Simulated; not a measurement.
# Se4Ga2Sm, a composed functional: a self-consistent calculation at fixed positions

Program: an electronic-structure code (development build), plane waves with its own PAW datasets. The cell is a known structure type with other elements put in, at an estimated volume. It was generated, and needn't be a real material.

## Input

Lengths are in Å, energies in eV and positions fractional. Keys for the starting density, mixing and convergence are left out.

```yaml
crystal:
  lattice:
    - [0.0, 5.837697, 0.0]
    - [5.837697, 0.0, 0.0]
    - [2.918848, 2.918848, -5.453464]
  atoms:
    - { symbol: Se, position: [0.39, 0.38, 0.74] }
    - { symbol: Se, position: [0.62, 0.13, 0.26] }
    - { symbol: Se, position: [0.87, 0.88, 0.74] }
    - { symbol: Se, position: [0.12, 0.61, 0.26] }
    - { symbol: Ga, position: [0.75, 0.25, 0.5] }
    - { symbol: Ga, position: [0.5, 0.5, 0.0] }
    - { symbol: Sm, position: [0.0, 0.0, 0.0] }
kpoints:
  mp_grid: { grid: [4, 4, 4], shift: [0.0, 0.0, 0.5] }
magnetization:
  spin_polarized: false
scf:
  occupations: { method: fermi_dirac }
  lower_state_search: standard
hamiltonian:
  pseudopotentials: { kind: paw }
  xc: { exchange: r2scan, correlation: pbe }
basis:
  ecutwfc: 500
```

## Result

- Free energy: -37747.7916 eV per cell, -5392.5417 eV per atom (its zero depends on the PAW datasets)
- Energy extrapolated to zero smearing: -37747.7264 eV per cell
- Valence electrons: 106
- k-points at the start of the run: 32 (the crystal's symmetry wasn't imposed)
- Spin: not polarised

Electrons near each atom are the smooth valence density's integral over a sphere (radii in Å: Se 1.40, Ga 1.40, Sm 1.40). The spheres may overlap, only waves up to 11 Å⁻¹ are summed, and the values aren't ionic charges.

| Atom | Electrons |
|---|---|
| Se 1 | 15.23 |
| Se 2 | 15.23 |
| Se 3 | 15.23 |
| Se 4 | 15.23 |
| Ga 5 | 12.11 |
| Ga 6 | 11.98 |
| Sm 7 | 14.10 |

Long-wave Fourier components of the smooth valence density, as its integral over the cell times exp(-iG·r), in electrons:

| h k l | d, Å | Re | Im |
|---|---|---|---|
| 0 0 1 | 5.454 | 9.25 | -0.02 |
| 0 1 0 | 5.147 | 0.21 | -12.3 |
| 1 0 0 | 5.147 | 0.22 | 12.3 |
| 0 1 1 | 5.147 | 0.21 | 12.3 |
| 1 0 1 | 5.147 | 0.22 | -12.3 |
| 1 -1 0 | 4.128 | 11.1 | 0.00 |
| 1 1 1 | 4.128 | 11.1 | 0.00 |
| 1 1 0 | 3.291 | 28.4 | 46.3 |
| 1 -1 1 | 3.291 | 28.4 | 46.2 |
| 1 -1 -1 | 3.291 | 28.4 | -46.2 |
| 1 1 2 | 3.291 | 28.4 | -46.3 |
| 0 1 -1 | 3.086 | 1.00 | 8.12 |
| 1 0 -1 | 3.086 | 1.02 | -8.09 |
| 0 1 2 | 3.086 | 1.00 | -8.12 |

This state isn't known to be the ground state.
